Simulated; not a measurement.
# SrSnHGaPbI2, PBE: a self-consistent calculation at fixed positions

Program: an electronic-structure code (development build), plane waves with its own PAW datasets. The cell is a stack of two films. It was generated, and needn't be a real material.

## Input

Lengths are in Å, energies in eV and positions fractional. Keys for the starting density, mixing and convergence are left out.

```yaml
crystal:
  lattice:
    - [4.55974, 0.044628, 0.057645]
    - [-2.241221, 3.887855, -0.059959]
    - [0.163167, -0.101767, 12.809609]
  atoms:
    - { symbol: Sr, position: [0.804665, 0.010405, 0.307755] }
    - { symbol: Sn, position: [0.160827, 0.752305, 0.100344] }
    - { symbol: H, position: [0.534304, 0.389881, 0.290654] }
    - { symbol: Ga, position: [0.464124, 0.333814, 0.144938] }
    - { symbol: Pb, position: [0.389358, 0.039808, 0.473716] }
    - { symbol: I, position: [0.752629, 0.688741, 0.612759] }
    - { symbol: I, position: [0.032337, 0.355941, 0.896962] }
kpoints:
  mp_grid: { grid: [5, 5, 2], shift: [0.0, 0.0, 0.0] }
magnetization:
  spin_polarized: false
scf:
  occupations: { method: fermi_dirac }
  lower_state_search: "off"
hamiltonian:
  pseudopotentials: { kind: paw }
  xc: pbe
basis:
  ecutwfc: 420
```

## Result

- Free energy: -40299.4554 eV per cell, -5757.0651 eV per atom (its zero depends on the PAW datasets)
- Energy extrapolated to zero smearing: -40299.3861 eV per cell
- Valence electrons: 86
- k-points at the start of the run: 26
- Spin: not polarised

Electrons near each atom are the smooth valence density's integral over a sphere (radii in Å: Sr 1.40, Sn 1.40, H 0.66, Ga 1.40, Pb 1.40, I 1.40). The spheres may overlap, only waves up to 11 Å⁻¹ are summed, and the values aren't ionic charges.

| Atom | Electrons |
|---|---|
| Sr 1 | 8.08 |
| Sn 2 | 12.28 |
| H 3 | 0.63 |
| Ga 4 | 12.14 |
| Pb 5 | 11.98 |
| I 6 | 15.04 |
| I 7 | 15.01 |

Long-wave Fourier components of the smooth valence density, as its integral over the cell times exp(-iG·r), in electrons:

| h k l | d, Å | Re | Im |
|---|---|---|---|
| 0 0 1 | 12.805 | 2.54 | -9.24 |
| 0 0 2 | 6.403 | 11.5 | -13.5 |
| 0 0 3 | 4.268 | -13.5 | 7.74 |
| 1 0 0 | 3.972 | 1.46 | -1.03 |
| 0 1 0 | 3.909 | -2.89 | -0.56 |
| 1 -1 0 | 3.904 | 1.18 | -9.11 |
| 1 0 1 | 3.809 | 5.08 | -3.19 |
| 1 0 -1 | 3.779 | 22.3 | -27.3 |
| 1 -1 1 | 3.766 | -19.2 | 10.9 |
| 0 1 -1 | 3.756 | -12.0 | -1.38 |
| 0 1 1 | 3.722 | -19.9 | -20.5 |
| 1 -1 -1 | 3.703 | -1.27 | 6.52 |
| 1 0 2 | 3.397 | 2.36 | 4.04 |
| 1 -1 2 | 3.379 | -35.8 | -21.7 |

This state isn't known to be the ground state.
